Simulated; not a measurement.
# NdNi2, PBE +U: a self-consistent calculation at fixed positions

Program: an electronic-structure code (development build), plane waves with its own PAW datasets. The cell is a known structure type with other elements put in, at an estimated volume. It was generated, and needn't be a real material.

## Input

Lengths are in Å, energies in eV and positions fractional. Keys for the starting density, mixing and convergence are left out.

```yaml
crystal:
  lattice:
    - [2.00190883, 3.46740685, 0.0]
    - [-2.00190883, 3.46740685, 0.0]
    - [0.0, 0.0, 3.89375082]
  atoms:
    - { symbol: Nd, position: [0.0, 0.0, 0.0], spin: 3.0 }
    - { symbol: Ni, position: [0.3333, 0.3334, 0.5], spin: 2.0 }
    - { symbol: Ni, position: [0.6666, 0.6667, 0.5], spin: 2.0 }
kpoints:
  mp_grid: { grid: [5, 5, 5], shift: [0.0, 0.0, 0.0] }
magnetization:
  spin_polarized: true
scf:
  occupations: { method: fermi_dirac }
hamiltonian:
  pseudopotentials: { kind: paw }
  xc: pbe
  hubbard:
    projectors: all-electron-ortho-atomic
    sites:
      - { species: Nd, l: f, u_eff: 3.63 }
      - { species: Ni, l: d, u_eff: 6.98 }
basis:
  ecutwfc: 420
```

## Result

- Free energy: -19004.9945 eV per cell, -6334.9982 eV per atom (its zero depends on the PAW datasets)
- Energy extrapolated to zero smearing: -19004.9563 eV per cell
- Valence electrons: 50
- k-points at the start of the run: 63 (the crystal's symmetry wasn't imposed)
- Spin: collinear
- Total spin moment of the cell: about 1.6 μB

Electrons near each atom are the smooth valence density's integral over a sphere (radii in Å: Nd 1.40, Ni 1.38). The spheres may overlap, only waves up to 11 Å⁻¹ are summed, and the values aren't ionic charges. The spin moments are the program's own, from other spheres that don't overlap.

| Atom | Electrons | Spin moment, μB |
|---|---|---|
| Nd 1 | 11.50 | 3.16 |
| Ni 2 | 17.73 | -0.93 |
| Ni 3 | 17.73 | -0.93 |

Long-wave Fourier components of the smooth valence density, as the integral over the cell of the density times exp(-iG·r), in electrons:

| h k l | d, Å | Re | Im |
|---|---|---|---|
| 0 0 1 | 3.894 | -21.7 | 0.00 |
| 0 1 0 | 3.467 | -6.86 | 0.00 |
| 1 0 0 | 3.467 | -6.86 | 0.00 |
| 1 1 0 | 3.467 | -6.79 | 0.00 |
| 0 1 1 | 2.590 | 17.9 | 0.00 |
| 0 1 -1 | 2.590 | 17.9 | 0.00 |
| 1 0 1 | 2.590 | 17.9 | 0.00 |
| 1 0 -1 | 2.590 | 17.9 | 0.00 |
| 1 1 1 | 2.590 | 17.8 | 0.00 |
| 1 1 -1 | 2.590 | 17.8 | 0.00 |
| 1 -1 0 | 2.002 | 24.3 | 0.01 |
| 1 2 0 | 2.002 | 24.0 | -0.01 |
| 2 1 0 | 2.002 | 24.0 | 0.01 |
| 0 0 2 | 1.947 | 23.4 | 0.00 |

A later search on this cell and these settings reached a lower state, so the state above isn't the ground state. An open f shell has many self-consistent states, and a run often ends in a higher one.
